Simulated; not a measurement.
# NaS, r2SCAN: a self-consistent calculation at fixed positions

Program: an electronic-structure code (development build), plane waves with its own PAW datasets. The system is an isolated atom, molecule or cluster in a periodic box.

## Input

Lengths are in Å, energies in eV and positions fractional. Keys for the starting density, mixing and convergence are left out.

```yaml
crystal:
  lattice:
    - [11.952995, 0.0, 0.0]
    - [0.0, 11.485494, 0.0]
    - [0.0, 0.0, 11.444034]
  atoms:
    - { symbol: Na, position: [0.840891, 0.123581, 0.815899] }
    - { symbol: S, position: [0.88104, 0.300761, 0.655798] }
kpoints:
  mp_grid: { grid: [1, 1, 1], shift: [0.0, 0.0, 0.0] }
magnetization:
  spin_polarized: false
scf:
  occupations: { method: fermi_dirac }
  lower_state_search: "off"
hamiltonian:
  pseudopotentials: { kind: paw }
  xc: r2scan
basis:
  ecutwfc: 500
```

## Result

- Free energy: -2392.6163 eV per cell, -1196.3081 eV per atom (its zero depends on the PAW datasets)
- Energy extrapolated to zero smearing: -2392.4979 eV per cell
- Valence electrons: 15
- k-points at the start of the run: 1
- Spin: not polarised

Electrons near each atom are the smooth valence density's integral over a sphere (radii in Å: Na 1.40, S 1.32). The spheres may overlap, only waves up to 11 Å⁻¹ are summed, and the values aren't ionic charges.

| Atom | Electrons |
|---|---|
| Na 1 | 8.12 |
| S 2 | 4.96 |

Long-wave Fourier components of the smooth valence density, as its integral over the cell times exp(-iG·r), in electrons:

| h k l | d, Å | Re | Im |
|---|---|---|---|
| 1 0 0 | 11.953 | 9.02 | 11.1 |
| 0 1 0 | 11.486 | 3.85 | -11.7 |
| 0 0 1 | 11.444 | -0.23 | 12.7 |
| 1 1 0 | 8.282 | 10.3 | -3.61 |
| 1 -1 0 | 8.282 | -6.80 | 10.7 |
| 1 0 1 | 8.266 | -10.2 | 8.03 |
| 1 0 -1 | 8.266 | 8.87 | -7.10 |
| 0 1 1 | 8.107 | 13.0 | 4.54 |
| 0 1 -1 | 8.107 | -6.60 | -2.90 |
| 1 1 1 | 6.709 | 4.36 | 12.4 |
| 1 1 -1 | 6.709 | -0.81 | -5.63 |
| 1 -1 1 | 6.709 | -7.33 | -3.90 |
| 1 -1 -1 | 6.709 | 11.3 | 7.08 |
| 2 0 0 | 5.976 | -2.85 | 12.3 |

This state isn't known to be the ground state.
